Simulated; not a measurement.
# Cl6Br2TeAu3, a composed functional: a self-consistent calculation at fixed positions

Program: an electronic-structure code (development build), plane waves with its own PAW datasets. The cell is a known structure type with other elements put in, at an estimated volume. It was generated, and needn't be a real material.

## Input

Lengths are in Å, energies in eV and positions fractional. Keys for the starting density, mixing and convergence are left out.

```yaml
crystal:
  lattice:
    - [6.586824, 0.0, 0.0]
    - [1.028171, 6.588348, 0.0]
    - [0.873752, 0.119056, 7.104913]
  atoms:
    - { symbol: Cl, position: [0.71297, 0.69571, 0.44137] }
    - { symbol: Cl, position: [0.28703, 0.30429, 0.55863] }
    - { symbol: Cl, position: [0.84648, 0.2263, 0.49574] }
    - { symbol: Cl, position: [0.15352, 0.7737, 0.50426] }
    - { symbol: Br, position: [0.49223, 0.24783, 0.90691] }
    - { symbol: Br, position: [0.50777, 0.75217, 0.09309] }
    - { symbol: Te, position: [0.0, 0.5, 0.5] }
    - { symbol: Au, position: [0.66146, 0.23133, 0.16842] }
    - { symbol: Au, position: [0.33854, 0.76867, 0.83158] }
    - { symbol: Au, position: [0.0, 0.0, 0.0] }
    - { symbol: Cl, position: [0.09859, 0.47391, 0.19884] }
    - { symbol: Cl, position: [0.90141, 0.52609, 0.80116] }
kpoints:
  mp_grid: { grid: [3, 3, 3], shift: [0.0, 0.5, 0.5] }
magnetization:
  spin_polarized: false
scf:
  occupations: { method: gaussian, width: 0.2174 }
  lower_state_search: "off"
hamiltonian:
  pseudopotentials: { kind: paw }
  xc: { exchange: r2scan, correlation: pbesol }
basis:
  ecutwfc: 500
```

## Result

- Free energy: -58652.5564 eV per cell, -4887.7130 eV per atom (its zero depends on the PAW datasets)
- Energy extrapolated to zero smearing: -58652.4934 eV per cell
- Valence electrons: 129
- k-points at the start of the run: 14
- Spin: not polarised

Electrons near each atom are the smooth valence density's integral over a sphere (radii in Å: Cl 1.28, Br 1.40, Te 1.40, Au 1.40). The spheres may overlap, only waves up to 11 Å⁻¹ are summed, and the values aren't ionic charges.

| Atom | Electrons |
|---|---|
| Cl 1 | 6.39 |
| Cl 2 | 6.39 |
| Cl 3 | 6.37 |
| Cl 4 | 6.37 |
| Br 5 | 6.23 |
| Br 6 | 6.23 |
| Te 7 | 15.00 |
| Au 8 | 17.80 |
| Au 9 | 17.80 |
| Au 10 | 17.70 |
| Cl 11 | 6.40 |
| Cl 12 | 6.40 |

Long-wave Fourier components of the smooth valence density, as its integral over the cell times exp(-iG·r), in electrons:

| h k l | d, Å | Re | Im |
|---|---|---|---|
| 0 0 1 | 7.105 | 10.4 | 0.00 |
| 0 1 0 | 6.587 | -6.73 | 0.00 |
| 1 0 0 | 6.463 | 15.1 | 0.00 |
| 1 0 1 | 5.089 | 6.99 | 0.00 |
| 1 1 0 | 5.007 | 18.0 | 0.00 |
| 0 1 1 | 4.872 | 8.81 | 0.00 |
| 0 1 -1 | 4.791 | 47.8 | 0.00 |
| 1 0 -1 | 4.522 | -34.2 | 0.00 |
| 1 1 1 | 4.310 | 46.6 | 0.00 |
| 1 -1 0 | 4.300 | -27.4 | 0.00 |
| 1 1 -1 | 3.906 | 19.3 | 0.00 |
| 1 -1 1 | 3.794 | 8.81 | 0.00 |
| 1 -1 -1 | 3.573 | 8.70 | 0.00 |
| 0 0 2 | 3.553 | 20.7 | 0.00 |

This state isn't known to be the ground state.
